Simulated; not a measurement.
# As2Li6, a composed functional: a self-consistent calculation at fixed positions

Program: an electronic-structure code (development build), plane waves with its own PAW datasets. The cell is strained, with displaced atoms. It was generated, and needn't be a real material.

## Input

Lengths are in Å, energies in eV and positions fractional. Keys for the starting density, mixing and convergence are left out.

```yaml
crystal:
  lattice:
    - [2.185309, 3.849664, 0.020553]
    - [-2.236214, 3.879054, 0.058916]
    - [-0.068296, 0.081681, 7.756874]
  atoms:
    - { symbol: As, position: [0.364911, 0.327794, 0.309768] }
    - { symbol: As, position: [0.655332, 0.739593, 0.712547] }
    - { symbol: Li, position: [0.897747, 0.015829, 0.293122] }
    - { symbol: Li, position: [0.929587, 0.040694, 0.772052] }
    - { symbol: Li, position: [0.288827, 0.368964, 0.607675] }
    - { symbol: Li, position: [0.627867, 0.641245, 0.058783] }
    - { symbol: Li, position: [0.307455, 0.402739, 0.876093] }
    - { symbol: Li, position: [0.719334, 0.634416, 0.349834] }
kpoints:
  mp_grid: { grid: [5, 5, 3], shift: [0.0, 0.5, 0.5] }
magnetization:
  spin_polarized: false
scf:
  occupations: { method: fermi_dirac, width: 0.0107 }
  lower_state_search: "off"
hamiltonian:
  pseudopotentials: { kind: paw }
  xc: { exchange: rpbe, correlation: pbe }
basis:
  ecutwfc: 420
```

## Result

- Free energy: -10959.6964 eV per cell, -1369.9621 eV per atom (its zero depends on the PAW datasets)
- Energy extrapolated to zero smearing: -10959.6964 eV per cell
- Valence electrons: 48
- k-points at the start of the run: 38
- Spin: not polarised

Electrons near each atom are the smooth valence density's integral over a sphere (radii in Å: As 1.40, Li 1.40). The spheres may overlap, only waves up to 11 Å⁻¹ are summed, and the values aren't ionic charges.

| Atom | Electrons |
|---|---|
| As 1 | 14.20 |
| As 2 | 14.12 |
| Li 3 | 3.17 |
| Li 4 | 2.88 |
| Li 5 | 3.00 |
| Li 6 | 2.55 |
| Li 7 | 2.66 |
| Li 8 | 2.92 |

Long-wave Fourier components of the smooth valence density, as its integral over the cell times exp(-iG·r), in electrons:

| h k l | d, Å | Re | Im |
|---|---|---|---|
| 0 0 1 | 7.755 | -8.11 | 1.05 |
| 0 0 2 | 3.877 | -21.7 | 5.06 |
| 1 1 0 | 3.864 | -12.8 | 5.39 |
| 0 1 0 | 3.859 | -8.06 | 1.05 |
| 1 0 0 | 3.816 | -13.8 | 2.66 |
| 0 1 1 | 3.490 | -14.8 | 5.60 |
| 1 1 1 | 3.487 | 16.8 | -7.89 |
| 1 0 -1 | 3.430 | 14.4 | 0.03 |
| 1 1 -1 | 3.430 | -8.20 | 1.28 |
| 0 1 -1 | 3.420 | 17.3 | -1.75 |
| 1 0 1 | 3.417 | -8.87 | 2.15 |
| 0 1 2 | 2.771 | 9.51 | -3.48 |
| 1 1 2 | 2.765 | -3.24 | -0.99 |
| 1 0 -2 | 2.726 | -1.11 | -3.02 |

This state isn't known to be the ground state.
